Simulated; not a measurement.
# Ti4C2S2, PBE: a self-consistent calculation at fixed positions

Program: an electronic-structure code (development build), plane waves with its own PAW datasets. The cell is strained, with displaced atoms. It was generated, and needn't be a real material.

## Input

Lengths are in Å, energies in eV and positions fractional. Keys for the starting density, mixing and convergence are left out.

```yaml
crystal:
  lattice:
    - [1.64955, 2.716638, 0.036503]
    - [-1.588763, 2.681543, 0.043823]
    - [-0.02554, 0.161813, 11.074691]
  atoms:
    - { symbol: Ti, position: [0.384324, 0.238579, 0.08986] }
    - { symbol: Ti, position: [0.653086, 0.686102, 0.596036] }
    - { symbol: Ti, position: [0.285444, 0.389766, 0.390974] }
    - { symbol: Ti, position: [0.744556, 0.625668, 0.905773] }
    - { symbol: C, position: [0.94618, 0.009637, 0.995134] }
    - { symbol: C, position: [0.958955, 0.030116, 0.5117] }
    - { symbol: S, position: [0.623256, 0.722637, 0.227474] }
    - { symbol: S, position: [0.279255, 0.32144, 0.745121] }
kpoints:
  mp_grid: { grid: [6, 7, 2], shift: [0.0, 0.0, 0.0] }
magnetization:
  spin_polarized: false
scf:
  occupations: { method: fermi_dirac }
  lower_state_search: "off"
hamiltonian:
  pseudopotentials: { kind: paw }
  xc: pbe
basis:
  ecutwfc: 420
```

## Result

- Free energy: -12311.9177 eV per cell, -1538.9897 eV per atom (its zero depends on the PAW datasets)
- Energy extrapolated to zero smearing: -12311.8761 eV per cell
- Valence electrons: 68
- k-points at the start of the run: 44
- Spin: not polarised

Electrons near each atom are the smooth valence density's integral over a sphere (radii in Å: Ti 1.40, C 1.06, S 1.32). The spheres may overlap, only waves up to 11 Å⁻¹ are summed, and the values aren't ionic charges.

| Atom | Electrons |
|---|---|
| Ti 1 | 11.97 |
| Ti 2 | 11.63 |
| Ti 3 | 11.10 |
| Ti 4 | 11.72 |
| C 5 | 4.19 |
| C 6 | 3.97 |
| S 7 | 5.78 |
| S 8 | 5.64 |

Long-wave Fourier components of the smooth valence density, as its integral over the cell times exp(-iG·r), in electrons:

| h k l | d, Å | Re | Im |
|---|---|---|---|
| 0 0 1 | 11.071 | 1.52 | -0.03 |
| 0 0 2 | 5.535 | 11.6 | -1.25 |
| 0 0 3 | 3.690 | 2.12 | 1.20 |
| 1 0 0 | 2.804 | -8.66 | 1.94 |
| 0 0 4 | 2.768 | -12.0 | -1.18 |
| 0 1 0 | 2.749 | -9.09 | -0.40 |
| 1 0 1 | 2.725 | -10.2 | 5.57 |
| 1 0 -1 | 2.711 | 9.38 | 0.04 |
| 1 1 0 | 2.698 | -14.7 | 0.35 |
| 0 1 1 | 2.680 | -5.59 | -4.37 |
| 0 1 -1 | 2.656 | 10.9 | -1.33 |
| 1 1 1 | 2.639 | 6.26 | -0.24 |
| 1 1 -1 | 2.603 | -11.6 | 0.52 |
| 1 0 2 | 2.512 | 3.14 | 9.31 |

This state isn't known to be the ground state.
